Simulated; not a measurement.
# PbS, r2SCAN: a self-consistent calculation at fixed positions

Program: an electronic-structure code (development build), plane waves with its own PAW datasets. The cell matches entry 1539418 of the Crystallography Open Database, at 0.975 times its volume per atom.

## Input

Lengths are in Å, energies in eV and positions fractional. Keys for the starting density, mixing and convergence are left out.

```yaml
crystal:
  lattice:
    - [0.0, 2.97227593, 2.97227593]
    - [2.97227593, 0.0, 2.97227593]
    - [2.97227593, 2.97227593, 0.0]
  atoms:
    - { symbol: Pb, position: [0.0, 0.0, 0.0] }
    - { symbol: S, position: [0.5, 0.5, 0.5] }
kpoints:
  mp_grid: { grid: [5, 5, 5], shift: [0.0, 0.0, 0.0] }
magnetization:
  spin_polarized: false
scf:
  occupations: { method: fermi_dirac }
  lower_state_search: "off"
hamiltonian:
  pseudopotentials: { kind: paw }
  xc: r2scan
basis:
  ecutwfc: 500
```

## Result

- Free energy: -12828.0092 eV per cell, -6414.0046 eV per atom (its zero depends on the PAW datasets)
- Energy extrapolated to zero smearing: -12828.0091 eV per cell
- Valence electrons: 20
- k-points at the start of the run: 10
- Spin: not polarised

Electrons near each atom are the smooth valence density's integral over a sphere (radii in Å: Pb 1.40, S 1.32). The spheres may overlap, only waves up to 11 Å⁻¹ are summed, and the values aren't ionic charges.

| Atom | Electrons |
|---|---|
| Pb 1 | 11.85 |
| S 2 | 5.27 |

Long-wave Fourier components of the smooth valence density, as its integral over the cell times exp(-iG·r), in electrons:

| h k l | d, Å | Re | Im |
|---|---|---|---|
| 0 0 1 | 3.432 | 5.17 | 0.00 |
| 0 1 0 | 3.432 | 5.17 | 0.00 |
| 1 0 0 | 3.432 | 5.17 | 0.00 |
| 1 1 1 | 3.432 | 5.17 | 0.00 |
| 0 1 1 | 2.972 | 10.0 | 0.00 |
| 1 0 1 | 2.972 | 10.0 | 0.00 |
| 1 1 0 | 2.972 | 10.0 | 0.00 |
| 0 1 -1 | 2.102 | 5.65 | 0.00 |
| 1 0 -1 | 2.102 | 5.65 | 0.00 |
| 1 1 2 | 2.102 | 5.65 | 0.00 |
| 1 -1 0 | 2.102 | 5.65 | 0.00 |
| 1 2 1 | 2.102 | 5.65 | 0.00 |
| 2 1 1 | 2.102 | 5.65 | 0.00 |
| 1 1 -1 | 1.792 | 3.14 | 0.00 |

This state isn't known to be the ground state.
